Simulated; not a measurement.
# Cr2Se8P2, r2SCAN: a self-consistent calculation at fixed positions

Program: an electronic-structure code (development build), plane waves with its own PAW datasets. The cell is a known structure type with other elements put in, then strained and with its atoms displaced. It was generated, and needn't be a real material.

## Input

Lengths are in Å, energies in eV and positions fractional. Keys for the starting density, mixing and convergence are left out.

```yaml
crystal:
  lattice:
    - [5.758119, 0.033428, -0.066505]
    - [0.033786, 5.886684, -0.090286]
    - [-0.107285, -0.144107, 9.591799]
  atoms:
    - { symbol: Cr, position: [0.512084, 0.982967, 0.50528] }
    - { symbol: Se, position: [0.208864, 0.261895, 0.128516] }
    - { symbol: Se, position: [0.787775, 0.727701, 0.124909] }
    - { symbol: Se, position: [0.208798, 0.730568, 0.885448] }
    - { symbol: Se, position: [0.806076, 0.264498, 0.874113] }
    - { symbol: Cr, position: [0.985137, 0.019422, 0.003114] }
    - { symbol: Se, position: [0.741078, 0.801061, 0.630612] }
    - { symbol: Se, position: [0.260655, 0.204175, 0.630546] }
    - { symbol: Se, position: [0.752267, 0.196319, 0.36618] }
    - { symbol: Se, position: [0.268923, 0.814079, 0.379132] }
    - { symbol: P, position: [0.00372, 0.496596, 0.991363] }
    - { symbol: P, position: [0.994499, 0.003512, 0.499392] }
kpoints:
  mp_grid: { grid: [3, 3, 2], shift: [0.0, 0.0, 0.5] }
magnetization:
  spin_polarized: false
scf:
  occupations: { method: methfessel_paxton, width: 0.0158 }
  lower_state_search: "off"
hamiltonian:
  pseudopotentials: { kind: paw }
  xc: r2scan
basis:
  ecutwfc: 500
```

## Result

- Free energy: -52107.5538 eV per cell, -4342.2961 eV per atom (its zero depends on the PAW datasets)
- Energy extrapolated to zero smearing: -52107.5536 eV per cell
- Valence electrons: 166
- k-points at the start of the run: 9
- Spin: not polarised

Electrons near each atom are the smooth valence density's integral over a sphere (radii in Å: Cr 1.40, Se 1.40, P 1.39). The spheres may overlap, only waves up to 11 Å⁻¹ are summed, and the values aren't ionic charges.

| Atom | Electrons |
|---|---|
| Cr 1 | 14.37 |
| Se 2 | 15.19 |
| Se 3 | 15.11 |
| Se 4 | 15.22 |
| Se 5 | 15.43 |
| Cr 6 | 13.78 |
| Se 7 | 15.28 |
| Se 8 | 15.13 |
| Se 9 | 15.14 |
| Se 10 | 15.37 |
| P 11 | 5.37 |
| P 12 | 4.90 |

Long-wave Fourier components of the smooth valence density, as its integral over the cell times exp(-iG·r), in electrons:

| h k l | d, Å | Re | Im |
|---|---|---|---|
| 0 0 1 | 9.587 | 1.53 | -0.07 |
| 0 1 0 | 5.884 | 37.3 | -0.93 |
| 1 0 0 | 5.757 | 19.6 | 1.83 |
| 0 1 -1 | 5.084 | -23.0 | -1.34 |
| 1 0 -1 | 4.985 | 36.1 | -0.03 |
| 0 1 1 | 4.949 | -23.6 | -3.27 |
| 1 0 1 | 4.887 | 36.5 | 0.25 |
| 0 0 2 | 4.793 | 28.3 | -1.06 |
| 1 1 0 | 4.138 | -3.56 | -4.26 |
| 1 -1 0 | 4.093 | -1.57 | 6.73 |
| 1 1 -1 | 3.852 | 18.4 | 1.86 |
| 0 1 -2 | 3.772 | 20.0 | 3.73 |
| 1 -1 1 | 3.771 | 14.5 | 0.17 |
| 1 -1 -1 | 3.757 | 16.1 | 0.54 |

This state isn't known to be the ground state.
